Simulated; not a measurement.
# Cs2Gd2Zn2Se6, a composed functional: a self-consistent calculation at fixed positions

Program: an electronic-structure code (development build), plane waves with its own PAW datasets. The cell is a known structure type with other elements put in, at an estimated volume. It was generated, and needn't be a real material.

## Input

Lengths are in Å, energies in eV and positions fractional. Keys for the starting density, mixing and convergence are left out.

```yaml
crystal:
  lattice:
    - [4.29084, 0.0, 0.0]
    - [2.14542, -8.120348, 0.0]
    - [0.0, 0.0, -11.367069]
  atoms:
    - { symbol: Cs, position: [0.7438, 0.5124, 0.75] }
    - { symbol: Cs, position: [0.2562, 0.4876, 0.25] }
    - { symbol: Gd, position: [0.0, 0.0, 0.0] }
    - { symbol: Gd, position: [0.0, 0.0, 0.5] }
    - { symbol: Zn, position: [0.46004, 0.07992, 0.75] }
    - { symbol: Zn, position: [0.53996, 0.92008, 0.25] }
    - { symbol: Se, position: [0.37618, 0.24764, 0.94159] }
    - { symbol: Se, position: [0.62382, 0.75236, 0.44159] }
    - { symbol: Se, position: [0.62382, 0.75236, 0.05841] }
    - { symbol: Se, position: [0.37618, 0.24764, 0.55841] }
    - { symbol: Se, position: [0.05888, 0.88224, 0.75] }
    - { symbol: Se, position: [0.94112, 0.11776, 0.25] }
kpoints:
  mp_grid: { grid: [4, 3, 2], shift: [0.0, 0.5, 0.0] }
magnetization:
  spin_polarized: false
scf:
  occupations: { method: fermi_dirac }
  lower_state_search: standard
hamiltonian:
  pseudopotentials: { kind: paw }
  xc: { exchange: r2scan, correlation: pbe }
basis:
  ecutwfc: 500
```

## Result

- Free energy: -69579.7908 eV per cell, -5798.3159 eV per atom (its zero depends on the PAW datasets)
- Energy extrapolated to zero smearing: -69579.6281 eV per cell
- Valence electrons: 174
- k-points at the start of the run: 14
- Spin: not polarised

Electrons near each atom are the smooth valence density's integral over a sphere (radii in Å: Cs 1.40, Gd 1.40, Zn 1.40, Se 1.40). The spheres may overlap, only waves up to 11 Å⁻¹ are summed, and the values aren't ionic charges.

| Atom | Electrons |
|---|---|
| Cs 1 | 6.71 |
| Cs 2 | 6.71 |
| Gd 3 | 15.63 |
| Gd 4 | 15.63 |
| Zn 5 | 11.05 |
| Zn 6 | 11.05 |
| Se 7 | 15.05 |
| Se 8 | 15.05 |
| Se 9 | 15.05 |
| Se 10 | 15.05 |
| Se 11 | 15.08 |
| Se 12 | 15.08 |

Long-wave Fourier components of the smooth valence density, as its integral over the cell times exp(-iG·r), in electrons:

| h k l | d, Å | Re | Im |
|---|---|---|---|
| 0 1 0 | 8.120 | 60.6 | 0.00 |
| 0 1 1 | 6.607 | 10.8 | 0.00 |
| 0 1 -1 | 6.607 | -10.8 | 0.00 |
| 0 0 2 | 5.684 | 9.96 | 0.00 |
| 0 1 2 | 4.656 | 1.36 | 0.00 |
| 0 1 -2 | 4.656 | 1.36 | 0.00 |
| 1 0 0 | 4.149 | -5.97 | 0.00 |
| 1 1 0 | 4.149 | -5.97 | 0.00 |
| 0 2 0 | 4.060 | -3.81 | 0.00 |
| 1 0 1 | 3.897 | 17.6 | 0.00 |
| 1 0 -1 | 3.897 | -17.6 | 0.00 |
| 1 1 1 | 3.897 | -17.6 | 0.00 |
| 1 1 -1 | 3.897 | 17.6 | 0.00 |
| 0 2 1 | 3.824 | -7.23 | 0.00 |

This state isn't known to be the ground state.
